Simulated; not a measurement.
# Zn2AgAu, r2SCAN: a self-consistent calculation at fixed positions

Program: an electronic-structure code (development build), plane waves with its own PAW datasets. The cell matches entry 2310025 of the Crystallography Open Database, at 1.004 times its volume per atom.

## Input

Lengths are in Å, energies in eV and positions fractional. Keys for the starting density, mixing and convergence are left out.

```yaml
crystal:
  lattice:
    - [0.0, 3.152307, 3.152307]
    - [3.152307, 0.0, 3.152307]
    - [3.152307, 3.152307, 0.0]
  atoms:
    - { symbol: Zn, position: [0.25, 0.25, 0.25] }
    - { symbol: Zn, position: [0.75, 0.75, 0.75] }
    - { symbol: Ag, position: [0.0, 0.0, 0.0] }
    - { symbol: Au, position: [0.5, 0.5, 0.5] }
kpoints:
  mp_grid: { grid: [5, 5, 5], shift: [0.0, 0.0, 0.0] }
magnetization:
  spin_polarized: false
scf:
  occupations: { method: cold, width: 0.0357 }
  lower_state_search: "off"
hamiltonian:
  pseudopotentials: { kind: paw }
  xc: r2scan
basis:
  ecutwfc: 500
```

## Result

- Free energy: -27419.4126 eV per cell, -6854.8532 eV per atom (its zero depends on the PAW datasets)
- Energy extrapolated to zero smearing: -27419.4119 eV per cell
- Valence electrons: 62
- k-points at the start of the run: 10
- Spin: not polarised

Electrons near each atom are the smooth valence density's integral over a sphere (radii in Å: Zn 1.40, Ag 1.40, Au 1.40). The spheres may overlap, only waves up to 11 Å⁻¹ are summed, and the values aren't ionic charges.

| Atom | Electrons |
|---|---|
| Zn 1 | 11.37 |
| Zn 2 | 11.37 |
| Ag 3 | 18.18 |
| Au 4 | 17.95 |

Long-wave Fourier components of the smooth valence density, as its integral over the cell times exp(-iG·r), in electrons:

| h k l | d, Å | Re | Im |
|---|---|---|---|
| 0 0 1 | 3.640 | 0.68 | 0.00 |
| 0 1 0 | 3.640 | 0.68 | 0.00 |
| 1 0 0 | 3.640 | 0.68 | 0.00 |
| 1 1 1 | 3.640 | 0.68 | 0.00 |
| 0 1 1 | 3.152 | 8.00 | 0.00 |
| 1 0 1 | 3.152 | 8.00 | 0.00 |
| 1 1 0 | 3.152 | 8.00 | 0.00 |
| 0 1 -1 | 2.229 | 31.8 | 0.00 |
| 1 0 -1 | 2.229 | 31.8 | 0.00 |
| 1 1 2 | 2.229 | 31.8 | 0.00 |
| 1 2 1 | 2.229 | 31.8 | 0.00 |
| 1 -1 0 | 2.229 | 31.8 | 0.00 |
| 2 1 1 | 2.229 | 31.8 | 0.00 |
| 0 1 2 | 1.901 | 1.36 | 0.00 |

This state isn't known to be the ground state.
